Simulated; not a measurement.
# Ge2Cs6F18Pb2, PBE: a self-consistent calculation at fixed positions

Program: an electronic-structure code (development build), plane waves with its own PAW datasets. The cell is a stack of two films. It was generated, and needn't be a real material.

## Input

Lengths are in Å, energies in eV and positions fractional. Keys for the starting density, mixing and convergence are left out.

```yaml
crystal:
  lattice:
    - [6.452565, 0.012892, -0.028085]
    - [3.125703, -5.626737, -0.028051]
    - [-0.071019, 0.04167, 16.437114]
  atoms:
    - { symbol: Ge, position: [0.43978, 0.837403, 0.152578] }
    - { symbol: Ge, position: [0.750701, 0.209901, 0.454322] }
    - { symbol: Cs, position: [0.760648, 0.168938, 0.222594] }
    - { symbol: Cs, position: [0.084296, 0.560973, 0.520082] }
    - { symbol: Cs, position: [0.069247, 0.548407, 0.082326] }
    - { symbol: Cs, position: [0.385695, 0.878924, 0.368808] }
    - { symbol: F, position: [0.220187, 0.149704, 0.205198] }
    - { symbol: F, position: [0.599792, 0.467059, 0.504594] }
    - { symbol: F, position: [0.558619, 0.022264, 0.085309] }
    - { symbol: F, position: [0.869433, 0.375391, 0.384314] }
    - { symbol: F, position: [0.57437, 0.581871, 0.091922] }
    - { symbol: F, position: [0.873874, 0.944988, 0.403669] }
    - { symbol: F, position: [0.271863, 0.735995, 0.201446] }
    - { symbol: F, position: [0.585449, 0.070618, 0.495844] }
    - { symbol: F, position: [0.670869, 0.743438, 0.206163] }
    - { symbol: F, position: [0.034965, 0.031244, 0.510559] }
    - { symbol: F, position: [0.158436, 0.004311, 0.100527] }
    - { symbol: F, position: [0.480345, 0.317441, 0.386919] }
    - { symbol: Cs, position: [0.419617, 0.881333, 0.909086] }
    - { symbol: Cs, position: [0.779338, 0.232658, 0.730536] }
    - { symbol: Pb, position: [0.100805, 0.540672, 0.836664] }
    - { symbol: Pb, position: [0.468893, 0.883062, 0.648336] }
    - { symbol: F, position: [0.345836, 0.152893, 0.734635] }
    - { symbol: F, position: [0.917329, 0.41474, 0.914894] }
    - { symbol: F, position: [0.812663, 0.743847, 0.706277] }
    - { symbol: F, position: [0.340375, 0.625646, 0.75821] }
    - { symbol: F, position: [0.001893, 0.864836, 0.889052] }
    - { symbol: F, position: [0.377235, 0.424302, 0.930792] }
kpoints:
  mp_grid: { grid: [3, 3, 2], shift: [0.5, 0.5, 0.5] }
magnetization:
  spin_polarized: false
scf:
  occupations: { method: gaussian, width: 0.0617 }
  lower_state_search: "off"
hamiltonian:
  pseudopotentials: { kind: paw }
  xc: pbe
basis:
  ecutwfc: 420
```

## Result

- Free energy: -80995.3320 eV per cell, -2892.6904 eV per atom (its zero depends on the PAW datasets)
- Energy extrapolated to zero smearing: -80995.3320 eV per cell
- Valence electrons: 236
- k-points at the start of the run: 9
- Spin: not polarised

Electrons near each atom are the smooth valence density's integral over a sphere (radii in Å: Ge 1.40, Cs 1.40, F 0.96, Pb 1.40). The spheres may overlap, only waves up to 11 Å⁻¹ are summed, and the values aren't ionic charges.

| Atom | Electrons |
|---|---|
| Ge 1 | 15.99 |
| Ge 2 | 15.36 |
| Cs 3 | 6.70 |
| Cs 4 | 6.69 |
| Cs 5 | 6.71 |
| Cs 6 | 6.70 |
| F 7 | 6.71 |
| F 8 | 6.81 |
| F 9 | 6.67 |
| F 10 | 6.67 |
| F 11 | 6.77 |
| F 12 | 6.82 |
| F 13 | 6.81 |
| F 14 | 6.74 |
| F 15 | 6.91 |
| F 16 | 6.72 |
| F 17 | 6.75 |
| F 18 | 6.72 |
| Cs 19 | 6.70 |
| Cs 20 | 6.69 |
| Pb 21 | 12.13 |
| Pb 22 | 11.96 |
| F 23 | 6.69 |
| F 24 | 6.67 |
| F 25 | 6.67 |
| F 26 | 6.66 |
| F 27 | 6.71 |
| F 28 | 6.66 |

Long-wave Fourier components of the smooth valence density, as its integral over the cell times exp(-iG·r), in electrons:

| h k l | d, Å | Re | Im |
|---|---|---|---|
| 0 0 1 | 16.436 | -3.44 | -9.96 |
| 0 0 2 | 8.218 | 1.49 | -1.20 |
| 1 0 0 | 5.647 | -20.9 | -1.27 |
| 0 1 0 | 5.633 | 14.6 | 10.3 |
| 1 1 0 | 5.551 | 4.73 | -11.3 |
| 0 0 3 | 5.479 | -47.4 | -30.8 |
| 1 0 -1 | 5.349 | -6.01 | -45.4 |
| 0 1 -1 | 5.337 | -9.74 | 45.0 |
| 1 0 1 | 5.332 | 10.7 | -18.6 |
| 0 1 1 | 5.320 | -18.0 | 7.42 |
| 1 1 -1 | 5.275 | 1.56 | 3.99 |
| 1 1 1 | 5.243 | -41.4 | -25.7 |
| 1 0 -2 | 4.665 | 16.9 | -11.7 |
| 0 1 -2 | 4.657 | -31.5 | 3.05 |

This state isn't known to be the ground state.
